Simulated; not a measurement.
# H4, r2SCAN: a self-consistent calculation at fixed positions

Program: an electronic-structure code (development build), plane waves with its own PAW datasets. The cell is a known structure type with other elements put in, at an estimated volume, with no exact symmetry. It was generated, and needn't be a real material.

## Input

Lengths are in Å, energies in eV and positions fractional. Keys for the starting density, mixing and convergence are left out.

```yaml
crystal:
  lattice:
    - [1.06492925, 1.84181946, -0.00618356]
    - [-1.05998927, 1.83896792, -0.0062956]
    - [0.00036035, -0.02333217, 6.81109093]
  atoms:
    - { symbol: H, position: [0.029856, 0.016654, 0.003026] }
    - { symbol: H, position: [0.023358, 0.947973, 0.494313] }
    - { symbol: H, position: [0.336309, 0.33854, 0.753038] }
    - { symbol: H, position: [0.702201, 0.655253, 0.248103] }
kpoints:
  mp_grid: { grid: [9, 9, 3], shift: [0.5, 0.0, 0.5] }
magnetization:
  spin_polarized: false
scf:
  occupations: { method: fermi_dirac, width: 0.0282 }
  lower_state_search: "off"
hamiltonian:
  pseudopotentials: { kind: paw }
  xc: r2scan
basis:
  ecutwfc: 500
```

## Result

- Free energy: -56.3977 eV per cell, -14.0994 eV per atom (its zero depends on the PAW datasets)
- Energy extrapolated to zero smearing: -56.3969 eV per cell
- Valence electrons: 4
- k-points at the start of the run: 122
- Spin: not polarised

Electrons near each atom are the smooth valence density's integral over a sphere (radii in Å: H 0.66). The spheres may overlap, only waves up to 11 Å⁻¹ are summed, and the values aren't ionic charges.

| Atom | Electrons |
|---|---|
| H 1 | 0.41 |
| H 2 | 0.41 |
| H 3 | 0.41 |
| H 4 | 0.40 |

Long-wave Fourier components of the smooth valence density, as its integral over the cell times exp(-iG·r), in electrons:

| h k l | d, Å | Re | Im |
|---|---|---|---|
| 0 0 1 | 6.811 | 0.03 | -0.05 |
| 0 0 2 | 3.405 | 0.00 | 0.03 |
| 0 0 3 | 2.270 | -0.05 | -0.08 |
| 1 0 0 | 1.842 | 0.30 | -0.06 |
| 1 1 0 | 1.840 | 0.21 | 0.00 |
| 0 1 0 | 1.838 | 0.21 | 0.05 |
| 1 0 -1 | 1.780 | -0.42 | 0.05 |
| 1 1 -1 | 1.780 | 0.37 | -0.13 |
| 1 0 1 | 1.777 | 0.41 | -0.08 |
| 0 1 -1 | 1.776 | -0.37 | -0.09 |
| 1 1 1 | 1.774 | -0.38 | -0.08 |
| 0 1 1 | 1.773 | 0.39 | -0.11 |
| 0 0 4 | 1.703 | 0.79 | 0.01 |
| 1 1 -2 | 1.624 | 0.56 | -0.04 |

This state isn't known to be the ground state.
